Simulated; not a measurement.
# Ge2Ni2U, a composed functional: a self-consistent calculation at fixed positions

Program: an electronic-structure code (development build), plane waves with its own PAW datasets. The cell is a known structure type with other elements put in, at an estimated volume. It was generated, and needn't be a real material.

## Input

Lengths are in Å, energies in eV and positions fractional. Keys for the starting density, mixing and convergence are left out.

```yaml
crystal:
  lattice:
    - [0.0, 3.899096, 0.0]
    - [3.899096, 0.0, 0.0]
    - [1.949548, 1.949548, -5.258746]
  atoms:
    - { symbol: Ge, position: [0.384, 0.384, 0.232] }
    - { symbol: Ge, position: [0.616, 0.616, 0.768] }
    - { symbol: Ni, position: [0.75, 0.25, 0.5] }
    - { symbol: Ni, position: [0.25, 0.75, 0.5] }
    - { symbol: U, position: [0.0, 0.0, 0.0] }
kpoints:
  mp_grid: { grid: [3, 3, 2], shift: [0, 0, 0] }
magnetization:
  spin_polarized: false
scf:
  occupations: { method: fermi_dirac }
hamiltonian:
  pseudopotentials: { kind: paw }
  xc:
    exchange: pbe
    correlation: pbe
    exx: { coeff: 0.242, omega: 0.216 }
basis:
  ecutwfc: 420
```

## Result

The hybrid ran on the mesh above. Its free energy and density were then corrected to a 5×5×4 mesh, by adding the change that a PBE run showed between the two meshes.

- Free energy: -34358.6627 eV per cell, -6871.7325 eV per atom (its zero depends on the PAW datasets)
- Valence electrons: 78
- k-points at the start of the run: 8
- Spin: not polarised

Electrons near each atom are the smooth valence density's integral over a sphere (radii in Å: Ge 1.40, Ni 1.38, U 1.40). The spheres may overlap, only waves up to 11 Å⁻¹ are summed, and the values aren't ionic charges.

| Atom | Electrons |
|---|---|
| Ge 1 | 13.37 |
| Ge 2 | 13.37 |
| Ni 3 | 17.87 |
| Ni 4 | 17.87 |
| U 5 | 10.74 |

Long-wave Fourier components of the smooth valence density, as the integral over the cell of the density times exp(-iG·r), in electrons:

| h k l | d, Å | Re | Im |
|---|---|---|---|
| 0 0 1 | 5.259 | -20.0 | 0.00 |
| 0 1 0 | 3.656 | -8.88 | 0.00 |
| 0 1 1 | 3.656 | -8.88 | 0.00 |
| 1 0 0 | 3.656 | -8.88 | 0.00 |
| 1 0 1 | 3.656 | -8.88 | 0.00 |
| 1 1 1 | 2.757 | -3.33 | 0.00 |
| 1 -1 0 | 2.757 | -3.34 | 0.00 |
| 0 0 2 | 2.629 | 12.2 | 0.00 |
| 0 1 2 | 2.607 | 14.3 | 0.00 |
| 0 1 -1 | 2.607 | 14.3 | 0.00 |
| 1 0 2 | 2.607 | 14.3 | 0.00 |
| 1 0 -1 | 2.607 | 14.3 | 0.00 |
| 1 1 0 | 2.442 | 29.8 | 0.00 |
| 1 1 2 | 2.442 | 29.8 | 0.00 |

A later search on this cell and these settings reached a state 22 meV per atom lower, so the state above isn't the ground state. Spin polarisation was switched off, and a magnetic state may lie much lower.
